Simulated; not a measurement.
# Ti2As2O10, PBE +U: a self-consistent calculation at fixed positions

Program: an electronic-structure code (development build), plane waves with its own PAW datasets. The cell is a known structure type with other elements put in, at an estimated volume. It was generated, and needn't be a real material.

## Input

Lengths are in Å, energies in eV and positions fractional. Keys for the starting density, mixing and convergence are left out.

```yaml
crystal:
  lattice:
    - [6.54446606, 0.0, 0.0]
    - [0.0, 6.54446606, 0.0]
    - [0.0, 0.0, 4.20295081]
  atoms:
    - { symbol: Ti, position: [0.25, 0.25, 0.7826], spin: 1.0 }
    - { symbol: Ti, position: [0.75, 0.75, 0.2174], spin: 1.0 }
    - { symbol: As, position: [0.25, 0.75, 0.5], spin: 0.0 }
    - { symbol: As, position: [0.75, 0.25, 0.5], spin: 0.0 }
    - { symbol: O, position: [0.25, 0.25, 0.2074], spin: 0.0 }
    - { symbol: O, position: [0.75, 0.75, 0.7926], spin: 0.0 }
    - { symbol: O, position: [0.7422, 0.4453, 0.2865], spin: 0.0 }
    - { symbol: O, position: [0.0547, 0.7422, 0.2865], spin: 0.0 }
    - { symbol: O, position: [0.7578, 0.0547, 0.2865], spin: 0.0 }
    - { symbol: O, position: [0.4453, 0.7578, 0.2865], spin: 0.0 }
    - { symbol: O, position: [0.2578, 0.5547, 0.7135], spin: 0.0 }
    - { symbol: O, position: [0.9453, 0.2578, 0.7135], spin: 0.0 }
    - { symbol: O, position: [0.2422, 0.9453, 0.7135], spin: 0.0 }
    - { symbol: O, position: [0.5547, 0.2422, 0.7135], spin: 0.0 }
kpoints:
  mp_grid: { grid: [3, 3, 4], shift: [0.5, 0.5, 0.5] }
magnetization:
  spin_polarized: true
scf:
  occupations: { method: fermi_dirac }
  lower_state_search: "off"
hamiltonian:
  pseudopotentials: { kind: paw }
  xc: pbe
  hubbard: { projectors: atomic, sites: [{ species: Ti, l: d, u_eff: 3.8 }] }
basis:
  ecutwfc: 420
```

## Result

- Free energy: -20372.6984 eV per cell, -1455.1927 eV per atom (its zero depends on the PAW datasets)
- Energy extrapolated to zero smearing: -20372.5614 eV per cell
- Valence electrons: 114
- k-points at the start of the run: 6
- Spin: collinear
- Total spin moment of the cell: about -1.6 μB

Electrons near each atom are the smooth valence density's integral over a sphere (radii in Å: Ti 1.40, As 1.40, O 0.95). The spheres may overlap, only waves up to 11 Å⁻¹ are summed, and the values aren't ionic charges. The spin moments are the program's own, from other spheres that don't overlap.

| Atom | Electrons | Spin moment, μB |
|---|---|---|
| Ti 1 | 11.51 | 0.07 |
| Ti 2 | 11.51 | 0.07 |
| As 3 | 18.95 | 0.00 |
| As 4 | 18.95 | 0.00 |
| O 5 | 5.55 | -0.29 |
| O 6 | 5.55 | -0.29 |
| O 7 | 5.93 | -0.10 |
| O 8 | 5.93 | -0.10 |
| O 9 | 5.93 | -0.10 |
| O 10 | 5.93 | -0.10 |
| O 11 | 5.93 | -0.10 |
| O 12 | 5.93 | -0.10 |
| O 13 | 5.93 | -0.10 |
| O 14 | 5.93 | -0.10 |

Long-wave Fourier components of the smooth valence density, as its integral over the cell times exp(-iG·r), in electrons:

| h k l | d, Å | Re | Im |
|---|---|---|---|
| 1 1 0 | 4.628 | 9.59 | 0.00 |
| 1 -1 0 | 4.628 | -9.59 | 0.00 |
| 0 0 1 | 4.203 | -26.2 | 0.00 |
| 0 1 1 | 3.537 | 18.7 | 0.00 |
| 0 1 -1 | 3.537 | -18.7 | 0.00 |
| 1 0 1 | 3.537 | 18.7 | 0.00 |
| 1 0 -1 | 3.537 | -18.7 | 0.00 |
| 0 2 0 | 3.272 | -49.0 | 0.00 |
| 2 0 0 | 3.272 | -49.0 | 0.00 |
| 1 1 1 | 3.111 | -28.2 | 0.00 |
| 1 1 -1 | 3.111 | -28.2 | 0.00 |
| 1 -1 1 | 3.111 | 28.2 | 0.00 |
| 1 -1 -1 | 3.111 | 28.2 | 0.00 |
| 0 2 1 | 2.582 | 13.8 | 0.00 |

This state isn't known to be the ground state.
